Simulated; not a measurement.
# Ni2O2Cu2, r2SCAN: a self-consistent calculation at fixed positions

Program: an electronic-structure code (development build), plane waves with its own PAW datasets. The cell is a known structure type with other elements put in, at an estimated volume. It was generated, and needn't be a real material.

## Input

Lengths are in Å, energies in eV and positions fractional. Keys for the starting density, mixing and convergence are left out.

```yaml
crystal:
  lattice:
    - [3.142653, 0.0, 0.0]
    - [0.0, 2.893697, 0.0]
    - [0.0, 0.0, 7.077816]
  atoms:
    - { symbol: Ni, position: [0.25, 0.75, 0.1108], spin: 2.0 }
    - { symbol: Ni, position: [0.75, 0.25, 0.8892], spin: 2.0 }
    - { symbol: O, position: [0.25, 0.25, 0.945] }
    - { symbol: O, position: [0.75, 0.75, 0.055] }
    - { symbol: Cu, position: [0.25, 0.25, 0.328], spin: 1.0 }
    - { symbol: Cu, position: [0.75, 0.75, 0.672], spin: 1.0 }
kpoints:
  mp_grid: { grid: [6, 6, 3], shift: [0.5, 0.0, 0.0] }
magnetization:
  spin_polarized: true
scf:
  occupations: { method: fermi_dirac }
hamiltonian:
  pseudopotentials: { kind: paw }
  xc: r2scan
basis:
  ecutwfc: 500
```

## Result

- Free energy: -26080.6426 eV per cell, -4346.7738 eV per atom (its zero depends on the PAW datasets)
- Energy extrapolated to zero smearing: -26080.5901 eV per cell
- Valence electrons: 86
- k-points at the start of the run: 24
- Spin: collinear
- Total spin moment of the cell: about 0.6 μB

Electrons near each atom are the smooth valence density's integral over a sphere (radii in Å: Ni 1.38, O 0.95, Cu 1.40). The spheres may overlap, only waves up to 11 Å⁻¹ are summed, and the values aren't ionic charges. The spin moments are the program's own, from other spheres that don't overlap.

| Atom | Electrons | Spin moment, μB |
|---|---|---|
| Ni 1 | 20.72 | 0.21 |
| Ni 2 | 20.72 | 0.21 |
| O 3 | 6.18 | 0.04 |
| O 4 | 6.18 | 0.04 |
| Cu 5 | 18.69 | 0.04 |
| Cu 6 | 18.69 | 0.04 |

Long-wave Fourier components of the smooth valence density, as its integral over the cell times exp(-iG·r), in electrons:

| h k l | d, Å | Re | Im |
|---|---|---|---|
| 0 0 1 | 7.078 | 19.7 | 0.00 |
| 0 0 2 | 3.539 | -5.05 | 0.00 |
| 1 0 1 | 2.872 | -39.4 | 0.00 |
| 1 0 -1 | 2.872 | 39.4 | 0.00 |
| 0 1 1 | 2.679 | -5.11 | 0.00 |
| 0 1 -1 | 2.679 | 5.11 | 0.00 |
| 0 0 3 | 2.359 | 17.5 | 0.00 |
| 1 0 2 | 2.350 | 2.57 | 0.00 |
| 1 0 -2 | 2.350 | -2.57 | 0.00 |
| 0 1 2 | 2.240 | 47.4 | 0.00 |
| 0 1 -2 | 2.240 | -47.4 | 0.00 |
| 1 1 0 | 2.129 | -8.53 | 0.00 |
| 1 -1 0 | 2.129 | 8.53 | 0.00 |
| 1 1 1 | 2.038 | 21.3 | 0.00 |

This state isn't known to be the ground state.
